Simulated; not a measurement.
# Bi2K2O12Li12, a composed functional: a self-consistent calculation at fixed positions

Program: an electronic-structure code (development build), plane waves with its own PAW datasets. The cell is a slab in vacuum. It was generated, and needn't be a real material.

## Input

Lengths are in Å, energies in eV and positions fractional. Keys for the starting density, mixing and convergence are left out.

```yaml
crystal:
  lattice:
    - [5.70004, 0.0, 0.0]
    - [-0.995194, 5.459215, 0.0]
    - [0.0, 0.0, 23.081617]
  atoms:
    - { symbol: Bi, position: [0.112872, 0.109519, 0.132811] }
    - { symbol: Bi, position: [0.293877, 0.291472, 0.353443] }
    - { symbol: K, position: [0.513188, 0.514272, 0.019636] }
    - { symbol: K, position: [0.709283, 0.682006, 0.237893] }
    - { symbol: O, position: [0.401906, 0.399319, 0.148235] }
    - { symbol: O, position: [0.585371, 0.586115, 0.36834] }
    - { symbol: O, position: [0.335361, 0.962961, 0.065562] }
    - { symbol: O, position: [0.511981, 0.134918, 0.285626] }
    - { symbol: O, position: [0.958214, 0.33237, 0.069284] }
    - { symbol: O, position: [0.143916, 0.516891, 0.287941] }
    - { symbol: O, position: [0.804431, 0.828583, 0.10687] }
    - { symbol: O, position: [0.996794, 0.985524, 0.327012] }
    - { symbol: O, position: [0.245443, 0.871851, 0.192595] }
    - { symbol: O, position: [0.430864, 0.072556, 0.413226] }
    - { symbol: O, position: [0.858714, 0.253368, 0.189826] }
    - { symbol: O, position: [0.046116, 0.420693, 0.406994] }
    - { symbol: Li, position: [0.683684, 0.041726, 0.048992] }
    - { symbol: Li, position: [0.890727, 0.210708, 0.276289] }
    - { symbol: Li, position: [0.179399, 0.534981, 0.204375] }
    - { symbol: Li, position: [0.362617, 0.704439, 0.425391] }
    - { symbol: Li, position: [0.454966, 0.759769, 0.127389] }
    - { symbol: Li, position: [0.644299, 0.948304, 0.350008] }
    - { symbol: Li, position: [0.504292, 0.147608, 0.201941] }
    - { symbol: Li, position: [0.704416, 0.351332, 0.426074] }
    - { symbol: Li, position: [0.051353, 0.702646, 0.051166] }
    - { symbol: Li, position: [0.213115, 0.868974, 0.273889] }
    - { symbol: Li, position: [0.776782, 0.442639, 0.132429] }
    - { symbol: Li, position: [0.96034, 0.622408, 0.348102] }
kpoints:
  mp_grid: { grid: [3, 4, 1], shift: [0.5, 0.0, 0.0] }
magnetization:
  spin_polarized: false
scf:
  occupations: { method: fermi_dirac }
  lower_state_search: "off"
hamiltonian:
  pseudopotentials: { kind: paw }
  xc:
    exchange: { pbe: { weight: 1.0, kappa: 0.733, mu: 0.2654 } }
    correlation: { pbe: { weight: 1.0, beta: 0.087 } }
basis:
  ecutwfc: 420
```

## Result

- Free energy: -37314.0175 eV per cell, -1332.6435 eV per atom (its zero depends on the PAW datasets)
- Energy extrapolated to zero smearing: -37313.9644 eV per cell
- Valence electrons: 156
- k-points at the start of the run: 7
- Spin: not polarised

Electrons near each atom are the smooth valence density's integral over a sphere (radii in Å: Bi 1.40, K 1.40, O 0.95, Li 1.40). The spheres may overlap, only waves up to 11 Å⁻¹ are summed, and the values aren't ionic charges.

| Atom | Electrons |
|---|---|
| Bi 1 | 12.93 |
| Bi 2 | 12.97 |
| K 3 | 7.82 |
| K 4 | 7.86 |
| O 5 | 5.66 |
| O 6 | 5.64 |
| O 7 | 5.60 |
| O 8 | 5.61 |
| O 9 | 5.60 |
| O 10 | 5.66 |
| O 11 | 5.62 |
| O 12 | 5.64 |
| O 13 | 5.68 |
| O 14 | 5.63 |
| O 15 | 5.64 |
| O 16 | 5.63 |
| Li 17 | 3.18 |
| Li 18 | 3.57 |
| Li 19 | 3.68 |
| Li 20 | 2.96 |
| Li 21 | 3.42 |
| Li 22 | 3.32 |
| Li 23 | 3.72 |
| Li 24 | 3.15 |
| Li 25 | 3.07 |
| Li 26 | 3.87 |
| Li 27 | 3.75 |
| Li 28 | 3.73 |

Long-wave Fourier components of the smooth valence density, as its integral over the cell times exp(-iG·r), in electrons:

| h k l | d, Å | Re | Im |
|---|---|---|---|
| 0 0 1 | 23.082 | 15.8 | -110 |
| 0 0 2 | 11.541 | -20.5 | -5.86 |
| 0 0 3 | 7.694 | 13.2 | -33.4 |
| 0 0 4 | 5.770 | -30.0 | -12.2 |
| 1 0 0 | 5.608 | -1.44 | -16.2 |
| 0 1 0 | 5.459 | -0.94 | -16.8 |
| 1 0 1 | 5.449 | -7.61 | 0.98 |
| 1 0 -1 | 5.449 | 16.9 | 6.98 |
| 0 1 1 | 5.313 | -6.53 | 2.25 |
| 0 1 -1 | 5.313 | 18.1 | 6.82 |
| 1 0 2 | 5.044 | -2.44 | -7.74 |
| 1 0 -2 | 5.044 | -11.6 | 13.2 |
| 0 1 2 | 4.935 | -0.22 | -10.4 |
| 0 1 -2 | 4.935 | -9.10 | 13.4 |

This state isn't known to be the ground state.
